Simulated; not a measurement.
# Rb4O11N4, r2SCAN: a self-consistent calculation at fixed positions

Program: an electronic-structure code (development build), plane waves with its own PAW datasets. The cell is a crystal's, with a point defect. It was generated, and needn't be a real material.

## Input

Lengths are in Å, energies in eV and positions fractional. Keys for the starting density, mixing and convergence are left out.

```yaml
crystal:
  lattice:
    - [5.463114, -0.060793, -0.008208]
    - [-0.062529, 4.910633, 4.661661]
    - [0.048631, -4.994842, 4.752592]
  atoms:
    - { symbol: Rb, position: [0.996568, 0.543757, 0.048144] }
    - { symbol: Rb, position: [0.987623, 0.048846, 0.55766] }
    - { symbol: Rb, position: [0.49266, 0.197195, 0.204132] }
    - { symbol: Rb, position: [0.504777, 0.706986, 0.699945] }
    - { symbol: O, position: [0.987414, 0.128468, 0.12692] }
    - { symbol: O, position: [0.001619, 0.626756, 0.618461] }
    - { symbol: O, position: [0.504179, 0.622535, 0.117384] }
    - { symbol: O, position: [0.510224, 0.122819, 0.621248] }
    - { symbol: O, position: [0.19205, 0.43343, 0.428751] }
    - { symbol: O, position: [0.81232, 0.430627, 0.438064] }
    - { symbol: O, position: [0.807256, 0.932617, 0.934404] }
    - { symbol: O, position: [0.688282, 0.823019, 0.301351] }
    - { symbol: O, position: [0.69404, 0.326883, 0.814274] }
    - { symbol: O, position: [0.298501, 0.822622, 0.309981] }
    - { symbol: O, position: [0.311024, 0.302686, 0.820658] }
    - { symbol: "N", position: [0.994781, 0.00625, 0.008482] }
    - { symbol: "N", position: [0.012255, 0.500921, 0.4919] }
    - { symbol: "N", position: [0.492708, 0.746845, 0.253878] }
    - { symbol: "N", position: [0.496373, 0.253302, 0.744224] }
kpoints:
  mp_grid: { grid: [4, 3, 3], shift: [0.5, 0.0, 0.5] }
magnetization:
  spin_polarized: false
scf:
  occupations: { method: fermi_dirac }
  lower_state_search: "off"
hamiltonian:
  pseudopotentials: { kind: paw }
  xc: r2scan
basis:
  ecutwfc: 500
```

## Result

- Free energy: -20894.1572 eV per cell, -1099.6925 eV per atom (its zero depends on the PAW datasets)
- Energy extrapolated to zero smearing: -20894.1572 eV per cell
- Valence electrons: 122
- k-points at the start of the run: 18
- Spin: not polarised

Electrons near each atom are the smooth valence density's integral over a sphere (radii in Å: Rb 1.40, O 0.95, N 1.02). The spheres may overlap, only waves up to 11 Å⁻¹ are summed, and the values aren't ionic charges.

| Atom | Electrons |
|---|---|
| Rb 1 | 7.51 |
| Rb 2 | 7.51 |
| Rb 3 | 7.52 |
| Rb 4 | 7.50 |
| O 5 | 6.29 |
| O 6 | 6.19 |
| O 7 | 6.08 |
| O 8 | 6.17 |
| O 9 | 6.25 |
| O 10 | 6.08 |
| O 11 | 6.05 |
| O 12 | 6.10 |
| O 13 | 6.00 |
| O 14 | 6.06 |
| O 15 | 6.19 |
| N 16 | 6.60 |
| N 17 | 7.45 |
| N 18 | 7.03 |
| N 19 | 7.21 |

Long-wave Fourier components of the smooth valence density, as its integral over the cell times exp(-iG·r), in electrons:

| h k l | d, Å | Re | Im |
|---|---|---|---|
| 0 0 1 | 6.885 | -4.66 | -2.89 |
| 0 1 0 | 6.761 | -4.37 | -2.88 |
| 1 0 0 | 5.462 | -1.51 | 6.08 |
| 0 1 -1 | 4.951 | -5.12 | 0.38 |
| 0 1 1 | 4.707 | 19.6 | -3.50 |
| 1 0 1 | 4.307 | -4.69 | 3.49 |
| 1 -1 0 | 4.286 | -0.21 | 5.66 |
| 1 0 -1 | 4.252 | 1.16 | 5.73 |
| 1 1 0 | 4.213 | -3.74 | 3.72 |
| 1 -1 1 | 3.710 | 26.4 | 5.37 |
| 1 1 -1 | 3.628 | 23.2 | 2.61 |
| 1 -1 -1 | 3.571 | 3.30 | 1.05 |
| 1 1 1 | 3.560 | -3.83 | 3.13 |
| 0 0 2 | 3.443 | -3.16 | -6.79 |

This state isn't known to be the ground state.
